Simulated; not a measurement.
# F6NaTl2Ru, r2SCAN: a self-consistent calculation at fixed positions

Program: an electronic-structure code (development build), plane waves with its own PAW datasets. The cell is a known structure type with other elements put in, then strained and with its atoms displaced. It was generated, and needn't be a real material.

## Input

Lengths are in Å, energies in eV and positions fractional. Keys for the starting density, mixing and convergence are left out.

```yaml
crystal:
  lattice:
    - [-0.001998, 4.230588, 4.23714]
    - [4.273577, -0.026258, 4.2614]
    - [4.25143, 4.2327, -0.00411]
  atoms:
    - { symbol: F, position: [0.778156, 0.237036, 0.231898] }
    - { symbol: F, position: [0.234748, 0.757581, 0.229917] }
    - { symbol: F, position: [0.209346, 0.79346, 0.763905] }
    - { symbol: F, position: [0.762396, 0.221124, 0.777978] }
    - { symbol: F, position: [0.276669, 0.223647, 0.75296] }
    - { symbol: F, position: [0.763023, 0.740078, 0.299209] }
    - { symbol: Na, position: [0.532029, 0.454744, 0.514756] }
    - { symbol: Tl, position: [0.314299, 0.260552, 0.241198] }
    - { symbol: Tl, position: [0.749427, 0.753331, 0.75424] }
    - { symbol: Ru, position: [0.002286, 0.985887, 0.007642] }
kpoints:
  mp_grid: { grid: [4, 4, 4], shift: [0.0, 0.0, 0.5] }
magnetization:
  spin_polarized: false
scf:
  occupations: { method: fermi_dirac }
  lower_state_search: "off"
hamiltonian:
  pseudopotentials: { kind: paw }
  xc: r2scan
basis:
  ecutwfc: 500
```

## Result

- Free energy: -35158.5572 eV per cell, -3515.8557 eV per atom (its zero depends on the PAW datasets)
- Energy extrapolated to zero smearing: -35158.4387 eV per cell
- Valence electrons: 93
- k-points at the start of the run: 32
- Spin: not polarised

Electrons near each atom are the smooth valence density's integral over a sphere (radii in Å: F 0.96, Na 1.40, Tl 1.40, Ru 1.40). The spheres may overlap, only waves up to 11 Å⁻¹ are summed, and the values aren't ionic charges.

| Atom | Electrons |
|---|---|
| F 1 | 6.73 |
| F 2 | 6.75 |
| F 3 | 6.77 |
| F 4 | 6.75 |
| F 5 | 6.70 |
| F 6 | 6.71 |
| Na 7 | 8.62 |
| Tl 8 | 11.13 |
| Tl 9 | 11.11 |
| Ru 10 | 15.46 |

Long-wave Fourier components of the smooth valence density, as its integral over the cell times exp(-iG·r), in electrons:

| h k l | d, Å | Re | Im |
|---|---|---|---|
| 0 1 0 | 4.939 | 9.24 | -1.14 |
| 0 0 1 | 4.905 | 7.23 | 0.38 |
| 1 0 0 | 4.902 | 4.59 | 2.37 |
| 1 1 1 | 4.899 | 12.8 | -0.73 |
| 0 1 1 | 4.263 | 13.8 | 3.36 |
| 1 1 0 | 4.251 | 14.4 | 6.17 |
| 1 0 1 | 4.245 | 13.6 | -2.31 |
| 1 2 1 | 3.018 | 18.6 | 2.71 |
| 1 -1 0 | 3.017 | 18.7 | -9.61 |
| 0 1 -1 | 3.014 | 19.3 | -2.20 |
| 1 0 -1 | 3.003 | 19.0 | -3.57 |
| 1 1 2 | 3.000 | 18.1 | -7.27 |
| 2 1 1 | 2.994 | 17.3 | -4.05 |
| 0 2 1 | 2.578 | 1.55 | -0.79 |

This state isn't known to be the ground state.
